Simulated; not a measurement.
# In2Mg4, r2SCAN: a self-consistent calculation at fixed positions

Program: an electronic-structure code (development build), plane waves with its own PAW datasets. The cell is a known structure type with other elements put in, then strained and with its atoms displaced. It was generated, and needn't be a real material.

## Input

Lengths are in Å, energies in eV and positions fractional. Keys for the starting density, mixing and convergence are left out.

```yaml
crystal:
  lattice:
    - [4.616559, -0.000763, -0.01964]
    - [-2.30894, 3.999532, 0.015768]
    - [-0.024513, 0.008571, 5.74691]
  atoms:
    - { symbol: In, position: [0.343901, 0.67624, 0.245153] }
    - { symbol: In, position: [0.651718, 0.309057, 0.751605] }
    - { symbol: Mg, position: [0.344683, 0.656896, 0.742476] }
    - { symbol: Mg, position: [0.659841, 0.32293, 0.252388] }
    - { symbol: Mg, position: [0.980053, 0.99041, 0.009295] }
    - { symbol: Mg, position: [0.990147, 0.001229, 0.494793] }
kpoints:
  mp_grid: { grid: [5, 5, 3], shift: [0.5, 0.5, 0.0] }
magnetization:
  spin_polarized: false
scf:
  occupations: { method: fermi_dirac }
  lower_state_search: "off"
hamiltonian:
  pseudopotentials: { kind: paw }
  xc: r2scan
basis:
  ecutwfc: 500
```

## Result

- Free energy: -18928.4298 eV per cell, -3154.7383 eV per atom (its zero depends on the PAW datasets)
- Energy extrapolated to zero smearing: -18928.3964 eV per cell
- Valence electrons: 66
- k-points at the start of the run: 38
- Spin: not polarised

Electrons near each atom are the smooth valence density's integral over a sphere (radii in Å: In 1.40, Mg 1.40). The spheres may overlap, only waves up to 11 Å⁻¹ are summed, and the values aren't ionic charges.

| Atom | Electrons |
|---|---|
| In 1 | 11.82 |
| In 2 | 11.81 |
| Mg 3 | 9.21 |
| Mg 4 | 9.22 |
| Mg 5 | 9.09 |
| Mg 6 | 9.09 |

Long-wave Fourier components of the smooth valence density, as the integral over the cell of the density times exp(-iG·r), in electrons:

| h k l | d, Å | Re | Im |
|---|---|---|---|
| 0 0 1 | 5.747 | -0.12 | -0.81 |
| 0 1 0 | 3.999 | 0.42 | -0.44 |
| 1 -1 0 | 3.999 | -1.06 | 1.96 |
| 1 0 0 | 3.998 | -3.54 | 1.48 |
| 1 -1 -1 | 3.296 | -0.92 | -0.02 |
| 1 0 -1 | 3.291 | 1.13 | 1.56 |
| 0 1 1 | 3.287 | 2.33 | -0.34 |
| 0 1 -1 | 3.278 | -2.16 | 1.25 |
| 1 0 1 | 3.273 | -1.07 | -0.51 |
| 1 -1 1 | 3.269 | 0.91 | -0.21 |
| 0 0 2 | 2.873 | -14.6 | -1.10 |
| 1 -1 -2 | 2.343 | 23.0 | 0.31 |
| 1 0 -2 | 2.340 | 26.8 | 1.08 |
| 0 1 2 | 2.337 | 24.4 | 1.00 |

This state isn't known to be the ground state.
